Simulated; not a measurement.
# TaSe2, PBE: a self-consistent calculation at fixed positions

Program: an electronic-structure code (development build), plane waves with its own PAW datasets. The cell is a known structure type with other elements put in, then strained and with its atoms displaced. It was generated, and needn't be a real material.

## Input

Lengths are in Å, energies in eV and positions fractional. Keys for the starting density, mixing and convergence are left out.

```yaml
crystal:
  lattice:
    - [-1.752526, 2.968712, 0.006765]
    - [1.598055, -0.062766, 12.024724]
    - [1.738496, 2.960576, -0.036396]
  atoms:
    - { symbol: Ta, position: [0.923887, 0.002473, 0.894784] }
    - { symbol: Se, position: [0.336484, 0.188844, 0.18829] }
    - { symbol: Se, position: [0.169939, 0.80311, 0.365075] }
kpoints:
  mp_grid: { grid: [6, 2, 6], shift: [0.0, 0.5, 0.0] }
magnetization:
  spin_polarized: false
scf:
  occupations: { method: fermi_dirac }
  lower_state_search: "off"
hamiltonian:
  pseudopotentials: { kind: paw }
  xc: pbe
basis:
  ecutwfc: 420
```

## Result

- Free energy: -20869.6576 eV per cell, -6956.5525 eV per atom (its zero depends on the PAW datasets)
- Energy extrapolated to zero smearing: -20869.6036 eV per cell
- Valence electrons: 45
- k-points at the start of the run: 36
- Spin: not polarised

Electrons near each atom are the smooth valence density's integral over a sphere (radii in Å: Ta 1.40, Se 1.40). The spheres may overlap, only waves up to 11 Å⁻¹ are summed, and the values aren't ionic charges.

| Atom | Electrons |
|---|---|
| Ta 1 | 10.62 |
| Se 2 | 14.71 |
| Se 3 | 14.64 |

Long-wave Fourier components of the smooth valence density, as its integral over the cell times exp(-iG·r), in electrons:

| h k l | d, Å | Re | Im |
|---|---|---|---|
| 0 1 0 | 12.043 | 23.2 | 0.08 |
| 0 2 0 | 6.022 | -10.9 | -1.44 |
| 0 3 0 | 4.014 | -13.8 | -2.12 |
| 0 4 0 | 3.011 | 9.21 | -0.14 |
| 1 0 0 | 2.997 | 5.24 | -15.7 |
| 0 0 1 | 2.988 | 1.91 | -14.1 |
| 1 -1 0 | 2.985 | 4.81 | -13.6 |
| 0 1 1 | 2.969 | 2.55 | -13.0 |
| 1 0 1 | 2.965 | -18.4 | 9.69 |
| 1 -1 1 | 2.885 | -4.17 | 6.97 |
| 1 1 1 | 2.872 | -5.29 | 6.74 |
| 1 1 0 | 2.837 | 5.27 | 6.04 |
| 0 1 -1 | 2.836 | 5.37 | -7.74 |
| 1 -2 0 | 2.807 | 5.59 | 9.54 |

This state isn't known to be the ground state.
